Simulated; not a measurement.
# Y2Mn2F6, r2SCAN: a self-consistent calculation at fixed positions

Program: an electronic-structure code (development build), plane waves with its own PAW datasets. The cell is a known structure type with other elements put in, then strained and with its atoms displaced. It was generated, and needn't be a real material.

## Input

Lengths are in Å, energies in eV and positions fractional. Keys for the starting density, mixing and convergence are left out.

```yaml
crystal:
  lattice:
    - [1.911605, 3.283339, 0.026065]
    - [-3.755413, -0.039148, 0.026634]
    - [-0.0833, 0.142225, 11.967868]
  atoms:
    - { symbol: "Y", position: [0.006031, 0.99497, 0.995409] }
    - { symbol: "Y", position: [0.006362, 0.012447, 0.505337] }
    - { symbol: Mn, position: [0.665811, 0.332074, 0.24378] }
    - { symbol: Mn, position: [0.328996, 0.674579, 0.754796] }
    - { symbol: F, position: [0.008929, 0.005244, 0.253541] }
    - { symbol: F, position: [0.998633, 0.024301, 0.749286] }
    - { symbol: F, position: [0.661686, 0.324874, 0.093343] }
    - { symbol: F, position: [0.338754, 0.676773, 0.588196] }
    - { symbol: F, position: [0.675633, 0.346673, 0.422221] }
    - { symbol: F, position: [0.358598, 0.68784, 0.912992] }
kpoints:
  mp_grid: { grid: [6, 6, 2], shift: [0.5, 0.0, 0.0] }
magnetization:
  spin_polarized: false
scf:
  occupations: { method: fermi_dirac }
  lower_state_search: "off"
hamiltonian:
  pseudopotentials: { kind: paw }
  xc: r2scan
total_charge: 2
basis:
  ecutwfc: 500
```

## Result

- Free energy: -20408.3255 eV per cell, -2040.8325 eV per atom (its zero depends on the PAW datasets)
- Energy extrapolated to zero smearing: -20408.1581 eV per cell
- Valence electrons: 92
- k-points at the start of the run: 36
- Spin: not polarised

Electrons near each atom are the smooth valence density's integral over a sphere (radii in Å: Y 1.40, Mn 1.40, F 0.96). The spheres may overlap, only waves up to 11 Å⁻¹ are summed, and the values aren't ionic charges.

| Atom | Electrons |
|---|---|
| Y 1 | 8.55 |
| Y 2 | 8.52 |
| Mn 3 | 14.45 |
| Mn 4 | 14.38 |
| F 5 | 6.67 |
| F 6 | 6.68 |
| F 7 | 6.79 |
| F 8 | 6.76 |
| F 9 | 6.73 |
| F 10 | 6.78 |

Long-wave Fourier components of the smooth valence density, as its integral over the cell times exp(-iG·r), in electrons:

| h k l | d, Å | Re | Im |
|---|---|---|---|
| 0 0 1 | 11.964 | 0.52 | 0.81 |
| 0 0 2 | 5.982 | -10.9 | -0.71 |
| 0 0 3 | 3.988 | -3.57 | 1.31 |
| 1 -1 0 | 3.284 | -0.36 | 0.12 |
| 1 0 0 | 3.263 | -0.23 | -0.19 |
| 0 1 0 | 3.225 | 1.56 | -0.48 |
| 1 -1 -1 | 3.167 | 28.8 | 0.32 |
| 1 0 1 | 3.167 | 26.9 | 0.05 |
| 1 -1 1 | 3.167 | -29.5 | -0.68 |
| 0 1 1 | 3.133 | -27.7 | 1.72 |
| 1 0 -1 | 3.128 | -29.1 | -0.10 |
| 0 1 -1 | 3.095 | 28.5 | -0.54 |
| 0 0 4 | 2.991 | 29.4 | 1.12 |
| 1 0 2 | 2.894 | 5.00 | 0.95 |

This state isn't known to be the ground state.
